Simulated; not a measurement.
# Ni2S8Cr4, PBE: a self-consistent calculation at fixed positions

Program: an electronic-structure code (development build), plane waves with its own PAW datasets. The cell is a crystal's, with a point defect. It was generated, and needn't be a real material.

## Input

Lengths are in Å, energies in eV and positions fractional. Keys for the starting density, mixing and convergence are left out.

```yaml
crystal:
  lattice:
    - [2.872022, 1.691439, 5.540738]
    - [5.903482, 0.016775, 0.018019]
    - [0.019317, 6.760539, -0.008346]
  atoms:
    - { symbol: Ni, position: [0.982324, 0.515376, 0.281664] }
    - { symbol: Ni, position: [0.98266, 0.508964, 0.732273] }
    - { symbol: S, position: [0.455756, 0.773034, 0.907398] }
    - { symbol: Cr, position: [0.49112, 0.754067, 0.379849] }
    - { symbol: Cr, position: [0.501639, 0.187586, 0.624887] }
    - { symbol: Cr, position: [0.4965, 0.242562, 0.122071] }
    - { symbol: S, position: [0.73467, 0.500964, 0.553212] }
    - { symbol: S, position: [0.743513, 0.475429, 0.040089] }
    - { symbol: S, position: [0.264548, 0.535961, 0.902214] }
    - { symbol: S, position: [0.263864, 0.526728, 0.429884] }
    - { symbol: S, position: [0.777119, 0.938962, 0.332003] }
    - { symbol: S, position: [0.750926, 0.93588, 0.802843] }
    - { symbol: Cr, position: [0.290744, 0.998445, 0.147698] }
    - { symbol: S, position: [0.247056, 0.067259, 0.671756] }
kpoints:
  mp_grid: { grid: [3, 4, 3], shift: [0.0, 0.5, 0.0] }
magnetization:
  spin_polarized: false
scf:
  occupations: { method: fermi_dirac }
  lower_state_search: "off"
hamiltonian:
  pseudopotentials: { kind: paw }
  xc: pbe
basis:
  ecutwfc: 420
```

## Result

- Free energy: -32404.9647 eV per cell, -2314.6403 eV per atom (its zero depends on the PAW datasets)
- Energy extrapolated to zero smearing: -32404.7202 eV per cell
- Valence electrons: 140
- k-points at the start of the run: 18
- Spin: not polarised

Electrons near each atom are the smooth valence density's integral over a sphere (radii in Å: Ni 1.38, S 1.32, Cr 1.40). The spheres may overlap, only waves up to 11 Å⁻¹ are summed, and the values aren't ionic charges.

| Atom | Electrons |
|---|---|
| Ni 1 | 17.91 |
| Ni 2 | 17.96 |
| S 3 | 6.14 |
| Cr 4 | 13.72 |
| Cr 5 | 13.96 |
| Cr 6 | 13.39 |
| S 7 | 5.57 |
| S 8 | 5.38 |
| S 9 | 5.40 |
| S 10 | 5.47 |
| S 11 | 5.43 |
| S 12 | 5.43 |
| Cr 13 | 14.05 |
| S 14 | 5.59 |

Long-wave Fourier components of the smooth valence density, as the integral over the cell of the density times exp(-iG·r), in electrons:

| h k l | d, Å | Re | Im |
|---|---|---|---|
| 0 0 1 | 6.470 | -6.04 | -9.75 |
| 1 0 0 | 5.534 | -12.2 | -5.64 |
| 0 1 0 | 5.235 | -19.4 | -1.30 |
| 1 1 0 | 5.182 | -40.3 | -1.91 |
| 1 0 1 | 4.979 | -7.39 | 1.24 |
| 1 1 1 | 4.362 | -3.56 | -2.40 |
| 0 1 -1 | 4.354 | 0.45 | -2.07 |
| 0 1 1 | 3.835 | 13.5 | -9.68 |
| 1 1 -1 | 3.788 | 16.6 | 1.97 |
| 1 0 -1 | 3.708 | 3.80 | -13.0 |
| 0 0 2 | 3.235 | -24.9 | -10.7 |
| 1 0 2 | 3.231 | -35.4 | 11.5 |
| 1 -1 0 | 3.146 | -32.8 | -18.4 |
| 1 -1 1 | 3.145 | 1.64 | -9.72 |

This state isn't known to be the ground state. Spin polarisation was switched off, and a magnetic state may lie much lower.
